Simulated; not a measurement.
# TmSi4, PBE: a self-consistent calculation at fixed positions

Program: an electronic-structure code (development build), plane waves with its own PAW datasets. The system is an isolated atom, molecule or cluster in a periodic box.

## Input

Lengths are in Å, energies in eV and positions fractional. Keys for the starting density, mixing and convergence are left out.

```yaml
crystal:
  lattice:
    - [15.87703, 0.0, 0.0]
    - [0.0, 15.87703, 0.0]
    - [0.0, 0.0, 15.87703]
  atoms:
    - { symbol: Tm, position: [0.5, 0.5, 0.5], spin: 2 }
    - { symbol: Si, position: [0.384791673, 0.433497657, 0.624363662] }
    - { symbol: Si, position: [0.615185288, 0.433497657, 0.375636338] }
    - { symbol: Si, position: [0.384791673, 0.566502343, 0.375636338] }
    - { symbol: Si, position: [0.49998848, 0.366975362, 0.375636338] }
kpoints:
  mp_grid: { grid: [1, 1, 1], shift: [0.0, 0.0, 0.0] }
magnetization:
  spin_polarized: true
scf:
  occupations: { method: gaussian, width: 0.0372 }
hamiltonian:
  pseudopotentials: { kind: paw }
  xc: pbe
total_charge: -1
basis:
  ecutwfc: 420
```

## Result

- Free energy: -15447.2047 eV per cell, -3089.4409 eV per atom (its zero depends on the PAW datasets)
- Energy extrapolated to zero smearing: -15447.2047 eV per cell
- Valence electrons: 40
- k-points at the start of the run: 1
- Spin: collinear
- Total spin moment of the cell: about 2.0 μB

Electrons near each atom are the smooth valence density's integral over a sphere (radii in Å: Tm 1.40, Si 1.40). The spheres may overlap, only waves up to 11 Å⁻¹ are summed, and the values aren't ionic charges. The spin moments are the program's own, from other spheres that don't overlap.

| Atom | Electrons | Spin moment, μB |
|---|---|---|
| Tm 1 | 20.83 | 1.29 |
| Si 2 | 2.75 | 1.08 |
| Si 3 | 3.19 | 0.01 |
| Si 4 | 2.70 | -0.90 |
| Si 5 | 3.17 | 0.03 |

Long-wave Fourier components of the smooth valence density, as its integral over the cell times exp(-iG·r), in electrons:

| h k l | d, Å | Re | Im |
|---|---|---|---|
| 0 0 1 | 15.877 | -33.9 | -5.70 |
| 0 1 0 | 15.877 | -36.3 | -4.75 |
| 1 0 0 | 15.877 | -35.5 | -2.75 |
| 0 1 1 | 11.227 | 30.4 | 7.49 |
| 0 1 -1 | 11.227 | 32.2 | -1.05 |
| 1 0 1 | 11.227 | 32.7 | 6.57 |
| 1 0 -1 | 11.227 | 28.9 | -2.87 |
| 1 1 0 | 11.227 | 33.5 | 6.46 |
| 1 -1 0 | 11.227 | 31.4 | -1.75 |
| 1 1 1 | 9.167 | -29.9 | -9.88 |
| 1 1 -1 | 9.167 | -28.7 | 1.14 |
| 1 -1 1 | 9.167 | -30.7 | -0.21 |
| 1 -1 -1 | 9.167 | -25.1 | 2.60 |
| 0 0 2 | 7.939 | 21.3 | 7.02 |

This state isn't known to be the ground state.
